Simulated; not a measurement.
# SrS, PBE with spin-orbit coupling: a self-consistent calculation at fixed positions

Program: an electronic-structure code (development build), plane waves with its own PAW datasets. The cell matches entry 7101265 of the Crystallography Open Database, at 0.982 times its volume per atom.

## Input

Lengths are in Å, energies in eV and positions fractional. Keys for the starting density, mixing and convergence are left out.

```yaml
crystal:
  lattice:
    - [0.0, 2.99134856, 2.99134856]
    - [2.99134856, 0.0, 2.99134856]
    - [2.99134856, 2.99134856, 0.0]
  atoms:
    - { symbol: Sr, position: [0.0, 0.0, 0.0] }
    - { symbol: S, position: [0.5, 0.5, 0.5] }
kpoints:
  mp_grid: { grid: [5, 5, 5], shift: [0.0, 0.0, 0.0] }
magnetization:
  noncollinear: true
  spin_orbit: true
scf:
  occupations: { method: fermi_dirac }
hamiltonian:
  pseudopotentials: { kind: paw_fr }
  xc: pbe
basis:
  ecutwfc: 420
```

## Result

- Free energy: -4451.2189 eV per cell, -2225.6094 eV per atom (its zero depends on the PAW datasets)
- Energy extrapolated to zero smearing: -4451.2189 eV per cell
- Valence electrons: 16
- k-points at the start of the run: 10
- Spin: spinor wavefunctions, with every site's spin moment under 0.01 μB

Electrons near each atom are the smooth valence density's integral over a sphere (radii in Å: Sr 1.40, S 1.32). The spheres may overlap, only waves up to 11 Å⁻¹ are summed, and the values aren't ionic charges.

| Atom | Electrons |
|---|---|
| Sr 1 | 8.05 |
| S 2 | 5.38 |

Long-wave Fourier components of the smooth valence density, as its integral over the cell times exp(-iG·r), in electrons:

| h k l | d, Å | Re | Im |
|---|---|---|---|
| 0 0 1 | 3.454 | 2.03 | 0.00 |
| 0 1 0 | 3.454 | 2.03 | 0.00 |
| 1 0 0 | 3.454 | 2.03 | 0.00 |
| 1 1 1 | 3.454 | 2.03 | 0.00 |
| 0 1 1 | 2.991 | 7.34 | 0.00 |
| 1 0 1 | 2.991 | 7.34 | 0.00 |
| 1 1 0 | 2.991 | 7.34 | 0.00 |
| 1 2 1 | 2.115 | 3.63 | 0.00 |
| 2 1 1 | 2.115 | 3.63 | 0.00 |
| 0 1 -1 | 2.115 | 3.63 | 0.00 |
| 1 0 -1 | 2.115 | 3.63 | 0.00 |
| 1 1 2 | 2.115 | 3.63 | 0.00 |
| 1 -1 0 | 2.115 | 3.63 | 0.00 |
| 0 1 2 | 1.804 | 1.37 | 0.00 |

This state isn't known to be the ground state.
